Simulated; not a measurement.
# C6NH7, a composed functional: a self-consistent calculation at fixed positions

Program: an electronic-structure code (development build), plane waves with its own PAW datasets. The system is an isolated atom, molecule or cluster in a periodic box.

## Input

Lengths are in Å, energies in eV and positions fractional. Keys for the starting density, mixing and convergence are left out.

```yaml
crystal:
  lattice:
    - [13.125041, 0.0, 0.0]
    - [0.0, 14.336265, 0.0]
    - [0.0, 0.0, 13.534424]
  atoms:
    - { symbol: C, position: [0.500756329, 0.529198973, 0.413857456] }
    - { symbol: C, position: [0.570599787, 0.611388498, 0.447538255] }
    - { symbol: "N", position: [0.612796425, 0.61642744, 0.527323267] }
    - { symbol: C, position: [0.612206138, 0.535557987, 0.591962487] }
    - { symbol: C, position: [0.551469745, 0.451111683, 0.559826081] }
    - { symbol: C, position: [0.497530058, 0.466427818, 0.475867577] }
    - { symbol: C, position: [0.441353154, 0.379476401, 0.437894571] }
    - { symbol: H, position: [0.468649495, 0.547091026, 0.343227107] }
    - { symbol: H, position: [0.577768804, 0.675969908, 0.397291283] }
    - { symbol: H, position: [0.6460673, 0.532803412, 0.656772893] }
    - { symbol: H, position: [0.542096138, 0.392076412, 0.607601437] }
    - { symbol: H, position: [0.444140106, 0.363220437, 0.360655284] }
    - { symbol: H, position: [0.3539327, 0.393810136, 0.444064638] }
    - { symbol: H, position: [0.450088995, 0.324030092, 0.481047007] }
kpoints:
  mp_grid: { grid: [1, 1, 1], shift: [0.0, 0.0, 0.0] }
magnetization:
  spin_polarized: false
scf:
  occupations: { method: fixed }
  lower_state_search: "off"
hamiltonian:
  pseudopotentials: { kind: paw }
  xc:
    exchange: { pbe: { weight: 1.0, kappa: 1.049, mu: 0.129 } }
    correlation: pbesol
basis:
  ecutwfc: 420
```

## Result

- Free energy: -1969.7741 eV per cell, -140.6982 eV per atom (its zero depends on the PAW datasets)
- Valence electrons: 36
- k-points at the start of the run: 1
- Spin: not polarised

Electrons near each atom are the smooth valence density's integral over a sphere (radii in Å: C 1.06, N 1.02, H 0.66). The spheres may overlap, only waves up to 11 Å⁻¹ are summed, and the values aren't ionic charges.

| Atom | Electrons |
|---|---|
| C 1 | 4.82 |
| C 2 | 4.90 |
| N 3 | 5.53 |
| C 4 | 4.47 |
| C 5 | 4.59 |
| C 6 | 5.11 |
| C 7 | 4.68 |
| H 8 | 0.87 |
| H 9 | 0.80 |
| H 10 | 1.01 |
| H 11 | 0.88 |
| H 12 | 0.89 |
| H 13 | 0.79 |
| H 14 | 1.01 |

Long-wave Fourier components of the smooth valence density, as its integral over the cell times exp(-iG·r), in electrons:

| h k l | d, Å | Re | Im |
|---|---|---|---|
| 0 1 0 | 14.336 | -29.6 | 1.34 |
| 0 0 1 | 13.534 | -31.4 | -2.08 |
| 1 0 0 | 13.125 | -31.0 | 7.12 |
| 0 1 1 | 9.841 | 25.1 | -0.14 |
| 0 1 -1 | 9.841 | 26.2 | -2.30 |
| 1 1 0 | 9.681 | 19.9 | -6.55 |
| 1 -1 0 | 9.681 | 31.2 | -5.67 |
| 1 0 1 | 9.422 | 23.6 | -3.58 |
| 1 0 -1 | 9.422 | 30.5 | -8.85 |
| 1 1 1 | 7.874 | -13.8 | 4.65 |
| 1 1 -1 | 7.874 | -20.5 | 6.71 |
| 1 -1 1 | 7.874 | -24.4 | 2.51 |
| 1 -1 -1 | 7.874 | -30.2 | 7.23 |
| 0 2 0 | 7.168 | 14.9 | -2.08 |

This state isn't known to be the ground state.
